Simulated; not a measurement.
# HoBaBr2F2, PBE: a self-consistent calculation at fixed positions

Program: an electronic-structure code (development build), plane waves with its own PAW datasets. The cell is a crystal's, with a point defect. It was generated, and needn't be a real material.

## Input

Lengths are in Å, energies in eV and positions fractional. Keys for the starting density, mixing and convergence are left out.

```yaml
crystal:
  lattice:
    - [4.287833, 0.146849, -0.026719]
    - [0.146849, 4.444293, 0.085467]
    - [-0.044102, 0.141073, 7.288279]
  atoms:
    - { symbol: Ho, position: [0.237602, 0.25135, 0.18942] }
    - { symbol: Ba, position: [0.745145, 0.760234, 0.807789] }
    - { symbol: Br, position: [0.25335, 0.254168, 0.63364] }
    - { symbol: Br, position: [0.753165, 0.744163, 0.345505] }
    - { symbol: F, position: [0.745286, 0.241525, 0.995172] }
    - { symbol: F, position: [0.263281, 0.747847, 0.999895] }
kpoints:
  mp_grid: { grid: [4, 4, 3], shift: [0.5, 0.5, 0.5] }
magnetization:
  spin_polarized: false
scf:
  occupations: { method: fermi_dirac }
  lower_state_search: "off"
hamiltonian:
  pseudopotentials: { kind: paw }
  xc: pbe
basis:
  ecutwfc: 420
```

## Result

- Free energy: -24461.5929 eV per cell, -4076.9322 eV per atom (its zero depends on the PAW datasets)
- Energy extrapolated to zero smearing: -24461.2318 eV per cell
- Valence electrons: 59
- k-points at the start of the run: 24
- Spin: not polarised

Electrons near each atom are the smooth valence density's integral over a sphere (radii in Å: Ho 1.40, Ba 1.40, Br 1.40, F 0.96). The spheres may overlap, only waves up to 11 Å⁻¹ are summed, and the values aren't ionic charges.

| Atom | Electrons |
|---|---|
| Ho 1 | 18.85 |
| Ba 2 | 7.39 |
| Br 3 | 6.14 |
| Br 4 | 6.11 |
| F 5 | 6.70 |
| F 6 | 6.71 |

Long-wave Fourier components of the smooth valence density, as its integral over the cell times exp(-iG·r), in electrons:

| h k l | d, Å | Re | Im |
|---|---|---|---|
| 0 0 1 | 7.284 | 15.9 | -10.5 |
| 0 1 0 | 4.434 | 0.19 | -10.8 |
| 1 0 0 | 4.280 | 0.39 | -10.7 |
| 0 1 1 | 3.855 | -12.0 | -3.12 |
| 0 1 -1 | 3.723 | 12.8 | -4.06 |
| 1 0 -1 | 3.713 | 12.4 | -2.18 |
| 1 0 1 | 3.668 | -12.9 | -4.95 |
| 0 0 2 | 3.642 | -4.40 | -7.33 |
| 1 1 0 | 3.189 | -13.1 | -0.69 |
| 1 -1 0 | 2.981 | 11.7 | 2.01 |
| 1 1 1 | 2.941 | 7.03 | 9.51 |
| 1 1 -1 | 2.903 | 9.17 | -10.1 |
| 0 1 2 | 2.870 | -15.9 | 6.84 |
| 1 -1 -1 | 2.794 | -8.43 | 10.9 |

This state isn't known to be the ground state.
